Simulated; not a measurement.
# Rh4Ti4As4N, PBE: a self-consistent calculation at fixed positions

Program: an electronic-structure code (development build), plane waves with its own PAW datasets. The cell is a crystal's, with a point defect. It was generated, and needn't be a real material.

## Input

Lengths are in Å, energies in eV and positions fractional. Keys for the starting density, mixing and convergence are left out.

```yaml
crystal:
  lattice:
    - [6.481792, 0.018936, -0.2225]
    - [0.011409, 3.937794, -0.026125]
    - [-0.259524, -0.050579, 7.320083]
  atoms:
    - { symbol: Rh, position: [0.860874, 0.270753, 0.071028] }
    - { symbol: Rh, position: [0.646065, 0.712462, 0.579378] }
    - { symbol: Rh, position: [0.361552, 0.252032, 0.433476] }
    - { symbol: Rh, position: [0.138692, 0.749688, 0.92116] }
    - { symbol: Ti, position: [0.940652, 0.247023, 0.692889] }
    - { symbol: Ti, position: [0.53515, 0.747147, 0.198954] }
    - { symbol: Ti, position: [0.450952, 0.27131, 0.80375] }
    - { symbol: Ti, position: [0.027073, 0.73145, 0.304148] }
    - { symbol: As, position: [0.231237, 0.260477, 0.1188] }
    - { symbol: As, position: [0.289001, 0.760578, 0.656795] }
    - { symbol: As, position: [0.744669, 0.244303, 0.390851] }
    - { symbol: As, position: [0.790303, 0.778358, 0.878787] }
    - { symbol: "N", position: [0.998517, 0.291499, 0.413732] }
kpoints:
  mp_grid: { grid: [3, 5, 3], shift: [0.5, 0.0, 0.5] }
magnetization:
  spin_polarized: false
scf:
  occupations: { method: fermi_dirac }
  lower_state_search: "off"
hamiltonian:
  pseudopotentials: { kind: paw }
  xc: pbe
basis:
  ecutwfc: 420
```

## Result

- Free energy: -55424.0396 eV per cell, -4263.3877 eV per atom (its zero depends on the PAW datasets)
- Energy extrapolated to zero smearing: -55423.8936 eV per cell
- Valence electrons: 181
- k-points at the start of the run: 23
- Spin: not polarised

Electrons near each atom are the smooth valence density's integral over a sphere (radii in Å: Rh 1.40, Ti 1.40, As 1.40, N 1.02). The spheres may overlap, only waves up to 11 Å⁻¹ are summed, and the values aren't ionic charges.

| Atom | Electrons |
|---|---|
| Rh 1 | 16.64 |
| Rh 2 | 16.71 |
| Rh 3 | 16.49 |
| Rh 4 | 16.84 |
| Ti 5 | 11.13 |
| Ti 6 | 10.77 |
| Ti 7 | 11.02 |
| Ti 8 | 11.19 |
| As 9 | 14.60 |
| As 10 | 14.77 |
| As 11 | 15.42 |
| As 12 | 14.82 |
| N 13 | 5.27 |

Long-wave Fourier components of the smooth valence density, as its integral over the cell times exp(-iG·r), in electrons:

| h k l | d, Å | Re | Im |
|---|---|---|---|
| 0 0 1 | 7.306 | -2.76 | 2.25 |
| 1 0 0 | 6.470 | 6.17 | 1.73 |
| 1 0 -1 | 5.020 | 20.3 | -0.47 |
| 1 0 1 | 4.684 | 22.3 | -7.59 |
| 0 1 0 | 3.938 | -5.66 | -4.22 |
| 0 0 2 | 3.653 | 4.42 | 3.52 |
| 0 1 -1 | 3.486 | 25.7 | 3.62 |
| 0 1 1 | 3.447 | -21.5 | 8.02 |
| 1 1 0 | 3.371 | 0.64 | -4.00 |
| 1 -1 0 | 3.356 | 0.14 | 3.02 |
| 1 0 -2 | 3.280 | 10.2 | -2.43 |
| 2 0 0 | 3.235 | -18.3 | 11.1 |
| 1 1 -1 | 3.118 | 1.25 | 0.66 |
| 1 0 2 | 3.090 | -3.86 | 11.9 |

This state isn't known to be the ground state.
